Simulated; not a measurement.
# LaO6Ba2Hg, PBE: a self-consistent calculation at fixed positions

Program: an electronic-structure code (development build), plane waves with its own PAW datasets. The cell is a known structure type with other elements put in, at an estimated volume. It was generated, and needn't be a real material.

## Input

Lengths are in Å, energies in eV and positions fractional. Keys for the starting density, mixing and convergence are left out.

```yaml
crystal:
  lattice:
    - [3.106949, 3.159955, 4.437234]
    - [3.110244, -3.138291, 4.437234]
    - [6.268306, 0.0, 0.0]
  atoms:
    - { symbol: La, position: [0.5, 0.5, 0.0] }
    - { symbol: O, position: [0.207, 0.749, 0.296] }
    - { symbol: O, position: [0.793, 0.251, 0.704] }
    - { symbol: O, position: [0.803, 0.247, 0.236] }
    - { symbol: O, position: [0.197, 0.753, 0.764] }
    - { symbol: Ba, position: [0.752, 0.74, 0.258] }
    - { symbol: Ba, position: [0.248, 0.26, 0.742] }
    - { symbol: Hg, position: [0.0, 0.0, 0.5] }
    - { symbol: O, position: [0.262, 0.188, 0.278] }
    - { symbol: O, position: [0.738, 0.812, 0.722] }
kpoints:
  mp_grid: { grid: [4, 4, 4], shift: [0.5, 0.5, 0.0] }
magnetization:
  spin_polarized: false
scf:
  occupations: { method: fermi_dirac }
  lower_state_search: "off"
hamiltonian:
  pseudopotentials: { kind: paw }
  xc: pbe
basis:
  ecutwfc: 420
```

## Result

- Free energy: -35370.3108 eV per cell, -3537.0311 eV per atom (its zero depends on the PAW datasets)
- Energy extrapolated to zero smearing: -35370.2506 eV per cell
- Valence electrons: 87
- k-points at the start of the run: 32
- Spin: not polarised

Electrons near each atom are the smooth valence density's integral over a sphere (radii in Å: La 1.40, O 0.95, Ba 1.40, Hg 1.40). The spheres may overlap, only waves up to 11 Å⁻¹ are summed, and the values aren't ionic charges.

| Atom | Electrons |
|---|---|
| La 1 | 8.28 |
| O 2 | 5.59 |
| O 3 | 5.59 |
| O 4 | 5.59 |
| O 5 | 5.59 |
| Ba 6 | 7.31 |
| Ba 7 | 7.31 |
| Hg 8 | 19.21 |
| O 9 | 5.60 |
| O 10 | 5.60 |

Long-wave Fourier components of the smooth valence density, as its integral over the cell times exp(-iG·r), in electrons:

| h k l | d, Å | Re | Im |
|---|---|---|---|
| 1 0 0 | 5.142 | 15.1 | 0.00 |
| 0 0 1 | 5.134 | -13.9 | 0.00 |
| 0 1 0 | 5.130 | 12.6 | 0.00 |
| 1 1 1 | 5.106 | -13.3 | 0.00 |
| 0 1 1 | 4.444 | -21.5 | 0.00 |
| 1 0 1 | 4.442 | -21.3 | 0.00 |
| 1 1 0 | 4.437 | 20.9 | 0.00 |
| 1 0 -1 | 3.149 | -15.8 | 0.00 |
| 1 -1 0 | 3.149 | 15.0 | 0.00 |
| 0 1 -1 | 3.143 | -16.1 | 0.00 |
| 2 1 1 | 3.135 | -16.2 | 0.00 |
| 1 1 2 | 3.134 | 15.5 | 0.00 |
| 1 2 1 | 3.131 | -16.1 | 0.00 |
| 1 -1 -1 | 2.687 | -4.45 | 0.00 |

This state isn't known to be the ground state.
